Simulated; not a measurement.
# TaPdDy4, r2SCAN: a self-consistent calculation at fixed positions

Program: an electronic-structure code (development build), plane waves with its own PAW datasets. The cell is a crystal's, with a point defect. It was generated, and needn't be a real material.

## Input

Lengths are in Å, energies in eV and positions fractional. Keys for the starting density, mixing and convergence are left out.

```yaml
crystal:
  lattice:
    - [-1.763796, 1.807339, 5.833302]
    - [3.516563, 0.012942, -0.007045]
    - [0.025883, 7.174888, 0.023617]
  atoms:
    - { symbol: Ta, position: [0.044104, 0.922206, 0.995289] }
    - { symbol: Pd, position: [0.008935, 0.080308, 0.48235] }
    - { symbol: Dy, position: [0.663326, 0.25173, 0.84177] }
    - { symbol: Dy, position: [0.649207, 0.339561, 0.332655] }
    - { symbol: Dy, position: [0.356418, 0.668725, 0.675544] }
    - { symbol: Dy, position: [0.338123, 0.707095, 0.183893] }
kpoints:
  mp_grid: { grid: [3, 5, 3], shift: [0.0, 0.5, 0.5] }
magnetization:
  spin_polarized: false
scf:
  occupations: { method: fermi_dirac }
  lower_state_search: standard
hamiltonian:
  pseudopotentials: { kind: paw }
  xc: r2scan
basis:
  ecutwfc: 500
```

## Result

- Free energy: -59381.9680 eV per cell, -9896.9947 eV per atom (its zero depends on the PAW datasets)
- Energy extrapolated to zero smearing: -59381.4562 eV per cell
- Valence electrons: 111
- k-points at the start of the run: 23
- Spin: not polarised

Electrons near each atom are the smooth valence density's integral over a sphere (radii in Å: Ta 1.40, Pd 1.40, Dy 1.40). The spheres may overlap, only waves up to 11 Å⁻¹ are summed, and the values aren't ionic charges.

| Atom | Electrons |
|---|---|
| Ta 1 | 10.97 |
| Pd 2 | 17.16 |
| Dy 3 | 17.97 |
| Dy 4 | 18.00 |
| Dy 5 | 18.06 |
| Dy 6 | 18.09 |

Long-wave Fourier components of the smooth valence density, as its integral over the cell times exp(-iG·r), in electrons:

| h k l | d, Å | Re | Im |
|---|---|---|---|
| 0 0 1 | 6.844 | -5.07 | -2.44 |
| 1 0 0 | 5.824 | -12.7 | -3.43 |
| 1 0 1 | 5.287 | -5.91 | -1.98 |
| 1 0 -1 | 3.895 | -3.16 | 0.72 |
| 1 0 2 | 3.435 | -0.61 | 3.04 |
| 0 0 2 | 3.422 | -9.89 | 6.51 |
| 1 -1 0 | 3.370 | -14.2 | 3.15 |
| 0 1 0 | 3.363 | 0.02 | -2.79 |
| 0 1 1 | 3.138 | 2.31 | 9.77 |
| 1 -1 1 | 3.123 | -16.9 | -11.8 |
| 2 0 1 | 3.027 | -10.3 | -3.41 |
| 1 -1 -1 | 2.933 | -4.84 | -6.24 |
| 2 0 0 | 2.912 | -1.20 | -4.20 |
| 0 1 -1 | 2.911 | -1.72 | 4.45 |

This state isn't known to be the ground state.
